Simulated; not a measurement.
# Nb2Sb4, PBEsol: a self-consistent calculation at fixed positions

Program: an electronic-structure code (development build), plane waves with its own PAW datasets. The cell is a known structure type with other elements put in, then strained and with its atoms displaced. It was generated, and needn't be a real material.

## Input

Lengths are in Å, energies in eV and positions fractional. Keys for the starting density, mixing and convergence are left out.

```yaml
crystal:
  lattice:
    - [5.980793, -0.048926, 0.071955]
    - [-0.055245, 6.671402, -0.080765]
    - [0.039121, -0.038889, 3.300959]
  atoms:
    - { symbol: Nb, position: [0.005003, 0.004826, 0.005167] }
    - { symbol: Nb, position: [0.500861, 0.50005, 0.523659] }
    - { symbol: Sb, position: [0.179317, 0.372479, 0.981567] }
    - { symbol: Sb, position: [0.82846, 0.625976, 0.000958] }
    - { symbol: Sb, position: [0.681937, 0.137807, 0.504663] }
    - { symbol: Sb, position: [0.330313, 0.856362, 0.482911] }
kpoints:
  mp_grid: { grid: [3, 3, 6], shift: [0.0, 0.5, 0.5] }
magnetization:
  spin_polarized: false
scf:
  occupations: { method: fermi_dirac, width: 0.1326 }
  lower_state_search: "off"
hamiltonian:
  pseudopotentials: { kind: paw }
  xc: pbesol
basis:
  ecutwfc: 420
```

## Result

- Free energy: -34621.5580 eV per cell, -5770.2597 eV per atom (its zero depends on the PAW datasets)
- Energy extrapolated to zero smearing: -34621.3633 eV per cell
- Valence electrons: 86
- k-points at the start of the run: 27
- Spin: not polarised

Electrons near each atom are the smooth valence density's integral over a sphere (radii in Å: Nb 1.40, Sb 1.40). The spheres may overlap, only waves up to 11 Å⁻¹ are summed, and the values aren't ionic charges.

| Atom | Electrons |
|---|---|
| Nb 1 | 11.56 |
| Nb 2 | 11.69 |
| Sb 3 | 13.44 |
| Sb 4 | 13.38 |
| Sb 5 | 13.37 |
| Sb 6 | 13.36 |

Long-wave Fourier components of the smooth valence density, as its integral over the cell times exp(-iG·r), in electrons:

| h k l | d, Å | Re | Im |
|---|---|---|---|
| 0 1 0 | 6.669 | -1.75 | -0.12 |
| 1 0 0 | 5.979 | 0.04 | -0.12 |
| 1 -1 0 | 4.488 | 4.06 | 1.01 |
| 1 1 0 | 4.417 | 6.37 | -0.39 |
| 0 2 0 | 3.335 | 10.9 | -0.62 |
| 0 0 1 | 3.300 | 0.05 | 1.18 |
| 2 0 0 | 2.990 | -7.60 | 0.84 |
| 0 1 -1 | 2.986 | -11.7 | 1.94 |
| 1 -2 0 | 2.932 | -29.5 | 1.79 |
| 0 1 1 | 2.930 | -8.26 | -2.70 |
| 1 0 1 | 2.918 | 28.6 | -1.17 |
| 1 2 0 | 2.893 | 31.8 | -0.81 |
| 1 0 -1 | 2.860 | 28.2 | -0.27 |
| 2 -1 0 | 2.744 | 20.2 | -1.38 |

This state isn't known to be the ground state.
